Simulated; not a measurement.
# O4CaGeLi2, a composed functional: a self-consistent calculation at fixed positions

Program: an electronic-structure code (development build), plane waves with its own PAW datasets. The cell is disordered. It was generated, and needn't be a real material.

## Input

Lengths are in Å, energies in eV and positions fractional. Keys for the starting density, mixing and convergence are left out.

```yaml
crystal:
  lattice:
    - [3.595418, 1.17724, -0.286877]
    - [-1.173232, 5.712107, 0.276328]
    - [0.691131, -0.775416, 4.36058]
  atoms:
    - { symbol: O, position: [0.704564, 0.896676, 0.711606] }
    - { symbol: O, position: [0.226917, 0.637054, 0.546531] }
    - { symbol: O, position: [0.298487, 0.638726, 0.928398] }
    - { symbol: O, position: [0.013844, 0.896067, 0.988912] }
    - { symbol: Ca, position: [0.133433, 0.299219, 0.158491] }
    - { symbol: Ge, position: [0.190887, 0.002329, 0.594045] }
    - { symbol: Li, position: [0.680756, 0.729523, 0.256303] }
    - { symbol: Li, position: [0.639919, 0.304666, 0.678672] }
kpoints:
  mp_grid: { grid: [5, 3, 4], shift: [0.5, 0.0, 0.5] }
magnetization:
  spin_polarized: false
scf:
  occupations: { method: fermi_dirac }
  lower_state_search: "off"
hamiltonian:
  pseudopotentials: { kind: paw }
  xc: { exchange: r2scan, correlation: pbesol }
basis:
  ecutwfc: 500
```

## Result

- Free energy: -8815.4678 eV per cell, -1101.9335 eV per atom (its zero depends on the PAW datasets)
- Energy extrapolated to zero smearing: -8815.4274 eV per cell
- Valence electrons: 54
- k-points at the start of the run: 30
- Spin: not polarised

Electrons near each atom are the smooth valence density's integral over a sphere (radii in Å: O 0.95, Ca 1.40, Ge 1.40, Li 1.40). The spheres may overlap, only waves up to 11 Å⁻¹ are summed, and the values aren't ionic charges.

| Atom | Electrons |
|---|---|
| O 1 | 5.62 |
| O 2 | 5.55 |
| O 3 | 5.48 |
| O 4 | 5.56 |
| Ca 5 | 8.55 |
| Ge 6 | 13.18 |
| Li 7 | 2.94 |
| Li 8 | 2.78 |

Long-wave Fourier components of the smooth valence density, as the integral over the cell of the density times exp(-iG·r), in electrons:

| h k l | d, Å | Re | Im |
|---|---|---|---|
| 0 1 0 | 5.731 | 10.3 | 7.45 |
| 0 0 1 | 4.426 | -3.01 | 9.29 |
| 0 1 -1 | 3.804 | 0.60 | -9.58 |
| 1 0 0 | 3.769 | 8.85 | -16.8 |
| 1 1 0 | 3.328 | 5.52 | -1.85 |
| 0 1 1 | 3.263 | -12.6 | 8.07 |
| 1 -1 0 | 2.996 | 6.31 | 2.50 |
| 1 0 1 | 2.922 | 3.13 | 0.76 |
| 0 2 0 | 2.865 | 2.82 | 3.02 |
| 1 0 -1 | 2.819 | 1.60 | 6.15 |
| 1 1 -1 | 2.739 | 1.88 | -2.14 |
| 1 -1 1 | 2.620 | 7.28 | 4.17 |
| 0 2 -1 | 2.599 | -8.12 | -4.67 |
| 1 1 1 | 2.587 | -3.02 | 13.1 |

This state isn't known to be the ground state.
